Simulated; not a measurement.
# ScRu3Zn, r2SCAN: a self-consistent calculation at fixed positions

Program: an electronic-structure code (development build), plane waves with its own PAW datasets. The cell is a crystal's, with a point defect. It was generated, and needn't be a real material.

## Input

Lengths are in Å, energies in eV and positions fractional. Keys for the starting density, mixing and convergence are left out.

```yaml
crystal:
  lattice:
    - [4.660429, 0.014834, -0.006476]
    - [0.049398, 4.68865, -0.013279]
    - [0.028198, 0.021398, 4.609614]
  atoms:
    - { symbol: Sc, position: [0.983244, 0.005582, 0.995736] }
    - { symbol: Ru, position: [0.500422, 0.276279, 0.740629] }
    - { symbol: Ru, position: [0.707141, 0.478648, 0.287495] }
    - { symbol: Ru, position: [0.283484, 0.725747, 0.494973] }
    - { symbol: Zn, position: [0.061305, 0.48798, 0.8412] }
kpoints:
  mp_grid: { grid: [4, 4, 4], shift: [0.5, 0.0, 0.5] }
magnetization:
  spin_polarized: false
scf:
  occupations: { method: methfessel_paxton, width: 0.1079 }
  lower_state_search: "off"
hamiltonian:
  pseudopotentials: { kind: paw }
  xc: r2scan
basis:
  ecutwfc: 500
```

## Result

- Free energy: -23133.1655 eV per cell, -4626.6331 eV per atom (its zero depends on the PAW datasets)
- Energy extrapolated to zero smearing: -23133.1651 eV per cell
- Valence electrons: 71
- k-points at the start of the run: 32
- Spin: not polarised

Electrons near each atom are the smooth valence density's integral over a sphere (radii in Å: Sc 1.40, Ru 1.40, Zn 1.40). The spheres may overlap, only waves up to 11 Å⁻¹ are summed, and the values aren't ionic charges.

| Atom | Electrons |
|---|---|
| Sc 1 | 9.55 |
| Ru 2 | 15.10 |
| Ru 3 | 15.02 |
| Ru 4 | 15.11 |
| Zn 5 | 12.06 |

Long-wave Fourier components of the smooth valence density, as its integral over the cell times exp(-iG·r), in electrons:

| h k l | d, Å | Re | Im |
|---|---|---|---|
| 0 1 0 | 4.689 | -18.6 | -2.76 |
| 1 0 0 | 4.660 | -1.16 | -3.12 |
| 0 0 1 | 4.610 | -2.64 | 8.71 |
| 1 1 0 | 3.328 | 14.6 | 3.34 |
| 0 1 1 | 3.290 | 15.8 | -8.85 |
| 1 0 1 | 3.285 | 26.8 | 6.16 |
| 0 1 -1 | 3.284 | -3.81 | -11.1 |
| 1 -1 0 | 3.283 | -8.01 | -11.9 |
| 1 0 -1 | 3.269 | 2.25 | 7.18 |
| 1 1 1 | 2.704 | -26.1 | -4.78 |
| 1 1 -1 | 2.692 | 10.4 | 11.7 |
| 1 -1 1 | 2.677 | 6.70 | -3.14 |
| 1 -1 -1 | 2.671 | 12.1 | 7.34 |
| 0 2 0 | 2.344 | 4.95 | 2.81 |

This state isn't known to be the ground state.
